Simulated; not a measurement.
# SmPd2Ga2, a composed functional: a self-consistent calculation at fixed positions

Program: an electronic-structure code (development build), plane waves with its own PAW datasets. The cell is strained, with displaced atoms. It was generated, and needn't be a real material.

## Input

Lengths are in Å, energies in eV and positions fractional. Keys for the starting density, mixing and convergence are left out.

```yaml
crystal:
  lattice:
    - [0.00735, 4.236054, -0.002818]
    - [4.226595, 0.00735, -0.001876]
    - [2.119288, 2.125182, -5.218938]
  atoms:
    - { symbol: Sm, position: [0.963099, 0.022333, 0.997518] }
    - { symbol: Pd, position: [0.691052, 0.244005, 0.516773] }
    - { symbol: Pd, position: [0.220024, 0.724643, 0.489185] }
    - { symbol: Ga, position: [0.379519, 0.349328, 0.233768] }
    - { symbol: Ga, position: [0.563284, 0.614408, 0.783893] }
kpoints:
  mp_grid: { grid: [5, 5, 4], shift: [0.0, 0.0, 0.0] }
magnetization:
  spin_polarized: false
scf:
  occupations: { method: tetrahedron }
  lower_state_search: "off"
hamiltonian:
  pseudopotentials: { kind: paw }
  xc: { exchange: { slater: 0.8, b88: 0.2 }, correlation: vwn5 }
basis:
  ecutwfc: 420
```

## Result

- Free energy: -29338.7480 eV per cell, -5867.7496 eV per atom (its zero depends on the PAW datasets)
- Valence electrons: 78
- k-points at the start of the run: 51
- Spin: not polarised

Electrons near each atom are the smooth valence density's integral over a sphere (radii in Å: Sm 1.40, Pd 1.40, Ga 1.40). The spheres may overlap, only waves up to 11 Å⁻¹ are summed, and the values aren't ionic charges.

| Atom | Electrons |
|---|---|
| Sm 1 | 13.67 |
| Pd 2 | 17.39 |
| Pd 3 | 17.40 |
| Ga 4 | 12.43 |
| Ga 5 | 12.35 |

Long-wave Fourier components of the smooth valence density, as its integral over the cell times exp(-iG·r), in electrons:

| h k l | d, Å | Re | Im |
|---|---|---|---|
| 0 0 1 | 5.217 | -14.7 | 0.57 |
| 1 0 1 | 3.927 | -3.19 | 0.96 |
| 1 0 0 | 3.923 | -9.00 | -1.31 |
| 0 1 1 | 3.918 | -2.50 | -2.06 |
| 0 1 0 | 3.916 | -4.81 | -3.27 |
| 1 1 1 | 2.997 | 4.48 | -2.97 |
| 1 -1 0 | 2.987 | 2.93 | 0.13 |
| 1 0 2 | 2.690 | 19.8 | 3.16 |
| 0 1 2 | 2.687 | 9.71 | -1.14 |
| 1 0 -1 | 2.686 | 17.8 | 4.37 |
| 0 1 -1 | 2.684 | 17.5 | 0.51 |
| 0 0 2 | 2.608 | 11.8 | 1.24 |
| 1 1 2 | 2.600 | 29.0 | 8.14 |
| 1 1 0 | 2.597 | 28.9 | 9.00 |

This state isn't known to be the ground state.
